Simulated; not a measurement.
# SiCs, PBE: a self-consistent calculation at fixed positions

Program: an electronic-structure code (development build), plane waves with its own PAW datasets. The cell is a known structure type with other elements put in, at an estimated volume. It was generated, and needn't be a real material.

## Input

Lengths are in Å, energies in eV and positions fractional. Keys for the starting density, mixing and convergence are left out.

```yaml
crystal:
  lattice:
    - [0.0, 2.947455, 2.947455]
    - [2.947455, 0.0, 2.947455]
    - [2.947455, 2.947455, 0.0]
  atoms:
    - { symbol: Si, position: [0.0, 0.0, 0.0] }
    - { symbol: Cs, position: [0.5, 0.5, 0.5] }
kpoints:
  mp_grid: { grid: [5, 5, 5], shift: [0.0, 0.0, 0.0] }
magnetization:
  spin_polarized: false
scf:
  occupations: { method: cold, width: 0.0348 }
  lower_state_search: "off"
hamiltonian:
  pseudopotentials: { kind: paw }
  xc: pbe
basis:
  ecutwfc: 420
```

## Result

- Free energy: -6302.3042 eV per cell, -3151.1521 eV per atom (its zero depends on the PAW datasets)
- Energy extrapolated to zero smearing: -6302.3044 eV per cell
- Valence electrons: 13
- k-points at the start of the run: 10
- Spin: not polarised

Electrons near each atom are the smooth valence density's integral over a sphere (radii in Å: Si 1.40, Cs 1.40). The spheres may overlap, only waves up to 11 Å⁻¹ are summed, and the values aren't ionic charges.

| Atom | Electrons |
|---|---|
| Si 1 | 3.17 |
| Cs 2 | 6.81 |

Long-wave Fourier components of the smooth valence density, as its integral over the cell times exp(-iG·r), in electrons:

| h k l | d, Å | Re | Im |
|---|---|---|---|
| 0 0 1 | 3.403 | -2.20 | 0.00 |
| 0 1 0 | 3.403 | -2.20 | 0.00 |
| 1 0 0 | 3.403 | -2.20 | 0.00 |
| 1 1 1 | 3.403 | -2.20 | 0.00 |
| 0 1 1 | 2.947 | 3.85 | 0.00 |
| 1 0 1 | 2.947 | 3.85 | 0.00 |
| 1 1 0 | 2.947 | 3.85 | 0.00 |
| 0 1 -1 | 2.084 | 0.86 | 0.00 |
| 1 0 -1 | 2.084 | 0.86 | 0.00 |
| 1 1 2 | 2.084 | 0.86 | 0.00 |
| 1 2 1 | 2.084 | 0.86 | 0.00 |
| 1 -1 0 | 2.084 | 0.86 | 0.00 |
| 2 1 1 | 2.084 | 0.86 | 0.00 |
| 0 1 2 | 1.777 | -0.23 | 0.00 |

This state isn't known to be the ground state.
